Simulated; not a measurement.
# CuC2N2S2Cr, r2SCAN: a self-consistent calculation at fixed positions

Program: an electronic-structure code (development build), plane waves with its own PAW datasets. The cell is a crystal's, with a point defect. It was generated, and needn't be a real material.

## Input

Lengths are in Å, energies in eV and positions fractional. Keys for the starting density, mixing and convergence are left out.

```yaml
crystal:
  lattice:
    - [4.221905, -0.024822, 0.04835]
    - [1.757372, 5.480796, 0.011627]
    - [0.628352, 1.156398, 6.487817]
  atoms:
    - { symbol: Cu, position: [0.00753, 0.997694, 0.985403] }
    - { symbol: C, position: [0.243748, 0.513613, 0.789102] }
    - { symbol: C, position: [0.784656, 0.495631, 0.197094] }
    - { symbol: "N", position: [0.851426, 0.284801, 0.149113] }
    - { symbol: "N", position: [0.14089, 0.713077, 0.842253] }
    - { symbol: S, position: [0.334644, 0.210485, 0.700616] }
    - { symbol: S, position: [0.665102, 0.791222, 0.284299] }
    - { symbol: Cr, position: [0.849561, 0.067216, 0.532623] }
kpoints:
  mp_grid: { grid: [5, 4, 3], shift: [0.5, 0.5, 0.5] }
magnetization:
  spin_polarized: false
scf:
  occupations: { method: fermi_dirac }
  lower_state_search: "off"
hamiltonian:
  pseudopotentials: { kind: paw }
  xc: r2scan
basis:
  ecutwfc: 500
```

## Result

- Free energy: -13091.4643 eV per cell, -1636.4330 eV per atom (its zero depends on the PAW datasets)
- Energy extrapolated to zero smearing: -13091.3643 eV per cell
- Valence electrons: 63
- k-points at the start of the run: 30
- Spin: not polarised

Electrons near each atom are the smooth valence density's integral over a sphere (radii in Å: Cu 1.40, C 1.06, N 1.02, S 1.32, Cr 1.40). The spheres may overlap, only waves up to 11 Å⁻¹ are summed, and the values aren't ionic charges.

| Atom | Electrons |
|---|---|
| Cu 1 | 18.48 |
| C 2 | 4.43 |
| C 3 | 4.28 |
| N 4 | 5.13 |
| N 5 | 5.25 |
| S 6 | 5.43 |
| S 7 | 5.35 |
| Cr 8 | 12.84 |

Long-wave Fourier components of the smooth valence density, as its integral over the cell times exp(-iG·r), in electrons:

| h k l | d, Å | Re | Im |
|---|---|---|---|
| 0 0 1 | 6.482 | 10.0 | 4.29 |
| 0 1 0 | 5.407 | 22.1 | -4.53 |
| 0 1 1 | 4.563 | 4.85 | 8.54 |
| 1 0 0 | 4.023 | 24.2 | 8.14 |
| 0 1 -1 | 3.835 | 2.44 | 1.41 |
| 1 1 0 | 3.788 | 22.8 | 5.08 |
| 1 1 1 | 3.541 | -1.29 | -2.06 |
| 1 0 1 | 3.496 | 26.4 | -5.81 |
| 1 0 -1 | 3.345 | 0.40 | -10.4 |
| 0 0 2 | 3.241 | 12.4 | -2.20 |
| 1 1 -1 | 3.054 | 21.0 | -8.96 |
| 0 1 2 | 3.022 | 14.7 | -4.69 |
| 1 -1 0 | 2.860 | 12.7 | 8.08 |
| 0 2 0 | 2.703 | 14.1 | -6.53 |

This state isn't known to be the ground state.
